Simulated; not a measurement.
# Fe3Pd, r2SCAN: a self-consistent calculation at fixed positions

Program: an electronic-structure code (development build), plane waves with its own PAW datasets. The cell matches entry 1523349 of the Crystallography Open Database, at 0.977 times its volume per atom.

## Input

Lengths are in Å, energies in eV and positions fractional. Keys for the starting density, mixing and convergence are left out.

```yaml
crystal:
  lattice:
    - [3.788765, 0.0, 0.0]
    - [0.0, 3.788765, 0.0]
    - [0.0, 0.0, 3.788765]
  atoms:
    - { symbol: Fe, position: [0.0, 0.5, 0.5] }
    - { symbol: Fe, position: [0.5, 0.0, 0.5] }
    - { symbol: Fe, position: [0.5, 0.5, 0.0] }
    - { symbol: Pd, position: [0.0, 0.0, 0.0] }
kpoints:
  mp_grid: { grid: [5, 5, 5], shift: [0.5, 0.5, 0.5] }
magnetization:
  spin_polarized: false
scf:
  occupations: { method: gaussian, width: 0.0284 }
  lower_state_search: "off"
hamiltonian:
  pseudopotentials: { kind: paw }
  xc: r2scan
basis:
  ecutwfc: 500
```

## Result

- Free energy: -20438.9605 eV per cell, -5109.7401 eV per atom (its zero depends on the PAW datasets)
- Energy extrapolated to zero smearing: -20438.9581 eV per cell
- Valence electrons: 66
- k-points at the start of the run: 10
- Spin: not polarised

Electrons near each atom are the smooth valence density's integral over a sphere (radii in Å: Fe 1.40, Pd 1.40). The spheres may overlap, only waves up to 11 Å⁻¹ are summed, and the values aren't ionic charges.

| Atom | Electrons |
|---|---|
| Fe 1 | 15.58 |
| Fe 2 | 15.58 |
| Fe 3 | 15.58 |
| Pd 4 | 17.44 |

Long-wave Fourier components of the smooth valence density, as the integral over the cell of the density times exp(-iG·r), in electrons:

| h k l | d, Å | Re | Im |
|---|---|---|---|
| 0 0 1 | 3.789 | 0.73 | 0.00 |
| 0 1 0 | 3.789 | 0.73 | 0.00 |
| 1 0 0 | 3.789 | 0.73 | 0.00 |
| 0 1 1 | 2.679 | -0.10 | 0.00 |
| 0 1 -1 | 2.679 | -0.10 | 0.00 |
| 1 0 1 | 2.679 | -0.10 | 0.00 |
| 1 0 -1 | 2.679 | -0.10 | 0.00 |
| 1 1 0 | 2.679 | -0.10 | 0.00 |
| 1 -1 0 | 2.679 | -0.10 | 0.00 |
| 1 1 1 | 2.187 | 35.5 | 0.00 |
| 1 1 -1 | 2.187 | 35.5 | 0.00 |
| 1 -1 1 | 2.187 | 35.5 | 0.00 |
| 1 -1 -1 | 2.187 | 35.5 | 0.00 |
| 0 0 2 | 1.894 | 30.5 | 0.00 |

This state isn't known to be the ground state. Spin polarisation was switched off, and a magnetic state may lie much lower.
